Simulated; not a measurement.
# Ba2S6Ta2, PBE: a self-consistent calculation at fixed positions

Program: an electronic-structure code (development build), plane waves with its own PAW datasets. The cell is strained, with displaced atoms. It was generated, and needn't be a real material.

## Input

Lengths are in Å, energies in eV and positions fractional. Keys for the starting density, mixing and convergence are left out.

```yaml
crystal:
  lattice:
    - [7.239863, 0.056182, -0.161294]
    - [-3.571276, 5.944727, 0.063438]
    - [-0.135331, -0.016673, 5.640106]
  atoms:
    - { symbol: Ba, position: [0.325258, 0.665338, 0.771472] }
    - { symbol: Ba, position: [0.67585, 0.337162, 0.274402] }
    - { symbol: S, position: [0.177734, 0.344683, 0.263632] }
    - { symbol: S, position: [0.832061, 0.162001, 0.754828] }
    - { symbol: S, position: [0.659147, 0.837702, 0.269977] }
    - { symbol: S, position: [0.814779, 0.645119, 0.738177] }
    - { symbol: S, position: [0.168994, 0.842344, 0.24286] }
    - { symbol: S, position: [0.359044, 0.203051, 0.766037] }
    - { symbol: Ta, position: [0.010925, 0.001683, 0.988082] }
    - { symbol: Ta, position: [0.987599, 0.983438, 0.514252] }
kpoints:
  mp_grid: { grid: [3, 3, 3], shift: [0.0, 0.0, 0.0] }
magnetization:
  spin_polarized: false
scf:
  occupations: { method: fermi_dirac }
  lower_state_search: "off"
hamiltonian:
  pseudopotentials: { kind: paw }
  xc: pbe
basis:
  ecutwfc: 420
```

## Result

- Free energy: -37190.3936 eV per cell, -3719.0394 eV per atom (its zero depends on the PAW datasets)
- Energy extrapolated to zero smearing: -37190.3609 eV per cell
- Valence electrons: 82
- k-points at the start of the run: 14
- Spin: not polarised

Electrons near each atom are the smooth valence density's integral over a sphere (radii in Å: Ba 1.40, S 1.32, Ta 1.40). The spheres may overlap, only waves up to 11 Å⁻¹ are summed, and the values aren't ionic charges.

| Atom | Electrons |
|---|---|
| Ba 1 | 7.29 |
| Ba 2 | 7.30 |
| S 3 | 5.37 |
| S 4 | 5.44 |
| S 5 | 5.37 |
| S 6 | 5.44 |
| S 7 | 5.45 |
| S 8 | 5.33 |
| Ta 9 | 11.28 |
| Ta 10 | 11.30 |

Long-wave Fourier components of the smooth valence density, as its integral over the cell times exp(-iG·r), in electrons:

| h k l | d, Å | Re | Im |
|---|---|---|---|
| 1 0 0 | 6.231 | 18.1 | 0.51 |
| 1 -1 0 | 6.145 | 18.8 | -0.62 |
| 0 1 0 | 5.972 | 17.3 | 0.21 |
| 0 0 1 | 5.636 | -0.65 | 1.67 |
| 1 0 -1 | 4.271 | -1.82 | -4.45 |
| 1 -1 -1 | 4.231 | 1.75 | -1.65 |
| 0 1 -1 | 4.110 | 2.18 | -0.76 |
| 1 0 1 | 4.094 | 1.59 | -2.49 |
| 0 1 1 | 4.088 | -1.15 | -0.04 |
| 1 -1 1 | 4.080 | -2.46 | 1.89 |
| 2 -1 0 | 3.617 | 17.7 | -0.62 |
| 1 1 0 | 3.511 | 17.5 | 1.47 |
| 1 -2 0 | 3.465 | 16.9 | 0.13 |
| 2 0 0 | 3.115 | 0.83 | 0.25 |

This state isn't known to be the ground state.
